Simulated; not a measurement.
# B2Co3Hf, PBE: a self-consistent calculation at fixed positions

Program: an electronic-structure code (development build), plane waves with its own PAW datasets. The cell is strained, with displaced atoms. It was generated, and needn't be a real material.

## Input

Lengths are in Å, energies in eV and positions fractional. Keys for the starting density, mixing and convergence are left out.

```yaml
crystal:
  lattice:
    - [2.321862, 4.250958, -0.01525]
    - [-2.402911, 4.297751, 0.048513]
    - [-0.039997, 0.012046, 2.956404]
  atoms:
    - { symbol: B, position: [0.337877, 0.326459, 0.991608] }
    - { symbol: B, position: [0.658989, 0.66508, 0.978585] }
    - { symbol: Co, position: [0.500941, 0.497912, 0.52599] }
    - { symbol: Co, position: [0.487041, 0.019882, 0.509736] }
    - { symbol: Co, position: [0.996219, 0.500266, 0.501054] }
    - { symbol: Hf, position: [0.014457, 0.985252, 0.020563] }
kpoints:
  mp_grid: { grid: [5, 4, 6], shift: [0.5, 0.0, 0.0] }
magnetization:
  spin_polarized: false
scf:
  occupations: { method: fermi_dirac }
  lower_state_search: "off"
hamiltonian:
  pseudopotentials: { kind: paw }
  xc: pbe
basis:
  ecutwfc: 420
```

## Result

- Free energy: -31414.7629 eV per cell, -5235.7938 eV per atom (its zero depends on the PAW datasets)
- Energy extrapolated to zero smearing: -31414.7198 eV per cell
- Valence electrons: 83
- k-points at the start of the run: 62
- Spin: not polarised

Electrons near each atom are the smooth valence density's integral over a sphere (radii in Å: B 1.15, Co 1.39, Hf 1.40). The spheres may overlap, only waves up to 11 Å⁻¹ are summed, and the values aren't ionic charges.

| Atom | Electrons |
|---|---|
| B 1 | 3.37 |
| B 2 | 3.26 |
| Co 3 | 17.71 |
| Co 4 | 17.77 |
| Co 5 | 17.73 |
| Hf 6 | 24.05 |

Long-wave Fourier components of the smooth valence density, as its integral over the cell times exp(-iG·r), in electrons:

| h k l | d, Å | Re | Im |
|---|---|---|---|
| 1 1 0 | 4.274 | 4.40 | 0.39 |
| 0 1 0 | 4.168 | 4.12 | -0.11 |
| 1 0 0 | 4.101 | 4.06 | -2.64 |
| 0 0 1 | 2.955 | -17.7 | 0.98 |
| 1 2 0 | 2.461 | 5.65 | 3.46 |
| 0 1 1 | 2.443 | 25.1 | -0.38 |
| 1 1 1 | 2.439 | 25.1 | -1.25 |
| 1 1 -1 | 2.422 | 24.9 | 0.61 |
| 1 0 -1 | 2.420 | 24.6 | 3.65 |
| 2 1 0 | 2.419 | 5.33 | -1.33 |
| 0 1 -1 | 2.380 | 24.1 | 5.95 |
| 1 0 1 | 2.376 | 23.9 | -5.11 |
| 1 -1 0 | 2.361 | 5.15 | -5.41 |
| 2 2 0 | 2.137 | 42.6 | -0.32 |

This state isn't known to be the ground state.
